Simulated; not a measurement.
# Cu2Ba2Te6Y2, PBE +U: a self-consistent calculation at fixed positions

Program: an electronic-structure code (development build), plane waves with its own PAW datasets. The cell is strained, with displaced atoms. It was generated, and needn't be a real material.

## Input

Lengths are in Å, energies in eV and positions fractional. Keys for the starting density, mixing and convergence are left out.

```yaml
crystal:
  lattice:
    - [4.40716, 0.010036, 0.009488]
    - [2.186813, -7.356466, 0.005954]
    - [-0.024333, 0.001857, -11.354243]
  atoms:
    - { symbol: Cu, position: [0.519589, 0.011578, 0.74045] }
    - { symbol: Cu, position: [0.558327, 0.94208, 0.25468] }
    - { symbol: Ba, position: [0.760682, 0.499559, 0.752821] }
    - { symbol: Ba, position: [0.266375, 0.480781, 0.28819] }
    - { symbol: Te, position: [0.368051, 0.280086, 0.950519] }
    - { symbol: Te, position: [0.631943, 0.769897, 0.432866] }
    - { symbol: Te, position: [0.629018, 0.728568, 0.072665] }
    - { symbol: Te, position: [0.349198, 0.26272, 0.560553] }
    - { symbol: "Y", position: [0.04917, 0.96552, 0.002727] }
    - { symbol: "Y", position: [0.972553, 0.02819, 0.496166] }
    - { symbol: Te, position: [0.11791, 0.835268, 0.735623] }
    - { symbol: Te, position: [0.976581, 0.136596, 0.243685] }
kpoints:
  mp_grid: { grid: [4, 3, 2], shift: [0.0, 0.0, 0.5] }
magnetization:
  spin_polarized: false
scf:
  occupations: { method: fermi_dirac }
  lower_state_search: "off"
hamiltonian:
  pseudopotentials: { kind: paw }
  xc: pbe
  hubbard:
    projectors: all-electron-ortho-atomic
    sites: [{ species: Cu, l: d, u_eff: 3.96 }]
basis:
  ecutwfc: 420
```

## Result

- Free energy: -74739.7943 eV per cell, -6228.3162 eV per atom (its zero depends on the PAW datasets)
- Energy extrapolated to zero smearing: -74739.7923 eV per cell
- Valence electrons: 176
- k-points at the start of the run: 12
- Spin: not polarised

Electrons near each atom are the smooth valence density's integral over a sphere (radii in Å: Cu 1.40, Ba 1.40, Te 1.40, Y 1.40). The spheres may overlap, only waves up to 11 Å⁻¹ are summed, and the values aren't ionic charges.

| Atom | Electrons |
|---|---|
| Cu 1 | 18.44 |
| Cu 2 | 18.72 |
| Ba 3 | 7.36 |
| Ba 4 | 7.34 |
| Te 5 | 14.15 |
| Te 6 | 14.32 |
| Te 7 | 14.28 |
| Te 8 | 14.30 |
| Y 9 | 8.83 |
| Y 10 | 8.92 |
| Te 11 | 14.32 |
| Te 12 | 14.32 |

Eigenvalues of the Hubbard occupation matrices (for one spin):

- Cu 1 3d: 0.99 0.99 0.99 0.99 0.99
- Cu 2 3d: 0.98 0.99 0.99 0.99 0.99

Long-wave Fourier components of the smooth valence density, as its integral over the cell times exp(-iG·r), in electrons:

| h k l | d, Å | Re | Im |
|---|---|---|---|
| 0 0 1 | 11.354 | -4.25 | -2.90 |
| 0 1 0 | 7.361 | 50.1 | 6.00 |
| 0 1 -1 | 6.178 | -10.5 | 4.27 |
| 0 1 1 | 6.176 | 0.35 | -1.08 |
| 0 0 2 | 5.677 | -19.6 | -2.98 |
| 0 1 -2 | 4.496 | -23.7 | -4.27 |
| 0 1 2 | 4.495 | -23.2 | -11.9 |
| 1 0 0 | 4.227 | -28.9 | -0.42 |
| 1 1 0 | 4.217 | -31.9 | -0.70 |
| 1 0 -1 | 3.967 | -16.9 | 0.38 |
| 1 1 -1 | 3.958 | 20.8 | -6.57 |
| 1 0 1 | 3.956 | 16.4 | -2.61 |
| 1 1 1 | 3.947 | -11.9 | 0.90 |
| 0 0 3 | 3.785 | 9.73 | -4.02 |

This state isn't known to be the ground state.
